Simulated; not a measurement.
# Ag4O2InHo3, a composed functional: a self-consistent calculation at fixed positions

Program: an electronic-structure code (development build), plane waves with its own PAW datasets. The cell is a stack of two films. It was generated, and needn't be a real material.

## Input

Lengths are in Å, energies in eV and positions fractional. Keys for the starting density, mixing and convergence are left out.

```yaml
crystal:
  lattice:
    - [5.836451, -0.098071, -0.094774]
    - [-0.466537, 3.385016, 0.064123]
    - [-0.174963, 0.182746, 11.052817]
  atoms:
    - { symbol: Ag, position: [0.443517, 0.495561, 0.195413] }
    - { symbol: O, position: [0.781765, 0.641287, 0.223212] }
    - { symbol: O, position: [0.141819, 0.315291, 0.152725] }
    - { symbol: In, position: [0.992814, 0.724064, 0.045902] }
    - { symbol: Ag, position: [0.007578, 0.557093, 0.41216] }
    - { symbol: Ag, position: [0.505751, 0.579862, 0.634375] }
    - { symbol: Ag, position: [0.984997, 0.568734, 0.856401] }
    - { symbol: Ho, position: [0.474401, 0.051932, 0.414251] }
    - { symbol: Ho, position: [0.001627, 0.094162, 0.630344] }
    - { symbol: Ho, position: [0.492373, 0.032466, 0.847444] }
kpoints:
  mp_grid: { grid: [3, 5, 2], shift: [0.5, 0.5, 0.0] }
magnetization:
  spin_polarized: false
scf:
  occupations: { method: fermi_dirac }
  lower_state_search: "off"
hamiltonian:
  pseudopotentials: { kind: paw }
  xc:
    exchange: { pbe: { weight: 1.0, kappa: 0.578, mu: 0.1265 } }
    correlation: { pbe: { weight: 1.0, beta: 0.085 } }
basis:
  ecutwfc: 420
```

## Result

- Free energy: -70207.0818 eV per cell, -7020.7082 eV per atom (its zero depends on the PAW datasets)
- Energy extrapolated to zero smearing: -70205.9940 eV per cell
- Valence electrons: 164
- k-points at the start of the run: 16
- Spin: not polarised

Electrons near each atom are the smooth valence density's integral over a sphere (radii in Å: Ag 1.40, O 0.95, In 1.40, Ho 1.40). The spheres may overlap, only waves up to 11 Å⁻¹ are summed, and the values aren't ionic charges.

| Atom | Electrons |
|---|---|
| Ag 1 | 18.62 |
| O 2 | 5.49 |
| O 3 | 5.66 |
| In 4 | 11.80 |
| Ag 5 | 17.99 |
| Ag 6 | 18.12 |
| Ag 7 | 18.38 |
| Ho 8 | 18.92 |
| Ho 9 | 18.94 |
| Ho 10 | 18.91 |

Long-wave Fourier components of the smooth valence density, as its integral over the cell times exp(-iG·r), in electrons:

| h k l | d, Å | Re | Im |
|---|---|---|---|
| 0 0 1 | 11.044 | -13.5 | 7.91 |
| 1 0 0 | 5.767 | -1.21 | -6.73 |
| 0 0 2 | 5.522 | -8.25 | 5.77 |
| 1 0 -1 | 5.169 | 13.0 | -6.52 |
| 1 0 1 | 5.056 | 0.94 | 7.17 |
| 1 0 -2 | 4.043 | 21.0 | 0.93 |
| 1 0 2 | 3.936 | 15.9 | -2.46 |
| 0 0 3 | 3.681 | -16.2 | 2.26 |
| 0 1 0 | 3.375 | -16.8 | 8.38 |
| 0 1 1 | 3.258 | -7.04 | 27.2 |
| 0 1 -1 | 3.199 | -8.86 | -10.0 |
| 1 0 -3 | 3.142 | 20.4 | 13.0 |
| 1 -1 0 | 3.128 | -9.82 | -9.99 |
| 1 0 3 | 3.066 | 8.74 | -2.89 |

This state isn't known to be the ground state.
